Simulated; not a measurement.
# Y4Ta2Ge4, r2SCAN: a self-consistent calculation at fixed positions

Program: an electronic-structure code (development build), plane waves with its own PAW datasets. The cell is a known structure type with other elements put in, then strained and with its atoms displaced. It was generated, and needn't be a real material.

## Input

Lengths are in Å, energies in eV and positions fractional. Keys for the starting density, mixing and convergence are left out.

```yaml
crystal:
  lattice:
    - [7.117886, -0.003343, -0.023032]
    - [-0.003343, 7.125853, 0.045061]
    - [-0.013304, 0.026029, 4.091614]
  atoms:
    - { symbol: "Y", position: [0.171499, 0.669965, 0.498194] }
    - { symbol: "Y", position: [0.320843, 0.187279, 0.498105] }
    - { symbol: "Y", position: [0.823876, 0.321788, 0.505054] }
    - { symbol: "Y", position: [0.665301, 0.838889, 0.53122] }
    - { symbol: Ta, position: [0.998082, 0.992353, 0.99957] }
    - { symbol: Ta, position: [0.486397, 0.51323, 0.035151] }
    - { symbol: Ge, position: [0.373172, 0.88055, 0.986426] }
    - { symbol: Ge, position: [0.125095, 0.3867, 0.02782] }
    - { symbol: Ge, position: [0.635241, 0.144978, 0.98639] }
    - { symbol: Ge, position: [0.862673, 0.608266, 0.014899] }
kpoints:
  mp_grid: { grid: [3, 3, 5], shift: [0.5, 0.0, 0.5] }
magnetization:
  spin_polarized: false
scf:
  occupations: { method: fermi_dirac }
  lower_state_search: "off"
hamiltonian:
  pseudopotentials: { kind: paw }
  xc: r2scan
basis:
  ecutwfc: 500
```

## Result

- Free energy: -52544.7919 eV per cell, -5254.4792 eV per atom (its zero depends on the PAW datasets)
- Energy extrapolated to zero smearing: -52544.6530 eV per cell
- Valence electrons: 126
- k-points at the start of the run: 23
- Spin: not polarised

Electrons near each atom are the smooth valence density's integral over a sphere (radii in Å: Y 1.40, Ta 1.40, Ge 1.40). The spheres may overlap, only waves up to 11 Å⁻¹ are summed, and the values aren't ionic charges.

| Atom | Electrons |
|---|---|
| Y 1 | 8.98 |
| Y 2 | 8.96 |
| Y 3 | 9.01 |
| Y 4 | 8.95 |
| Ta 5 | 10.94 |
| Ta 6 | 11.02 |
| Ge 7 | 13.26 |
| Ge 8 | 13.34 |
| Ge 9 | 13.29 |
| Ge 10 | 13.28 |

Long-wave Fourier components of the smooth valence density, as its integral over the cell times exp(-iG·r), in electrons:

| h k l | d, Å | Re | Im |
|---|---|---|---|
| 0 1 0 | 7.125 | -2.49 | -1.15 |
| 1 0 0 | 7.118 | -0.14 | 0.05 |
| 1 -1 0 | 5.038 | -12.5 | 1.36 |
| 1 1 0 | 5.034 | -8.74 | 0.13 |
| 0 0 1 | 4.091 | 34.0 | -1.54 |
| 0 1 1 | 3.568 | -2.85 | 6.18 |
| 0 2 0 | 3.563 | 2.84 | 0.69 |
| 2 0 0 | 3.559 | -2.09 | 0.67 |
| 1 0 -1 | 3.557 | 2.25 | 2.76 |
| 1 0 1 | 3.537 | -2.01 | -1.32 |
| 0 1 -1 | 3.529 | -0.39 | -5.27 |
| 1 -1 -1 | 3.197 | -2.55 | 1.57 |
| 1 -2 0 | 3.187 | -9.29 | -2.10 |
| 2 -1 0 | 3.185 | 11.9 | -2.61 |

This state isn't known to be the ground state.
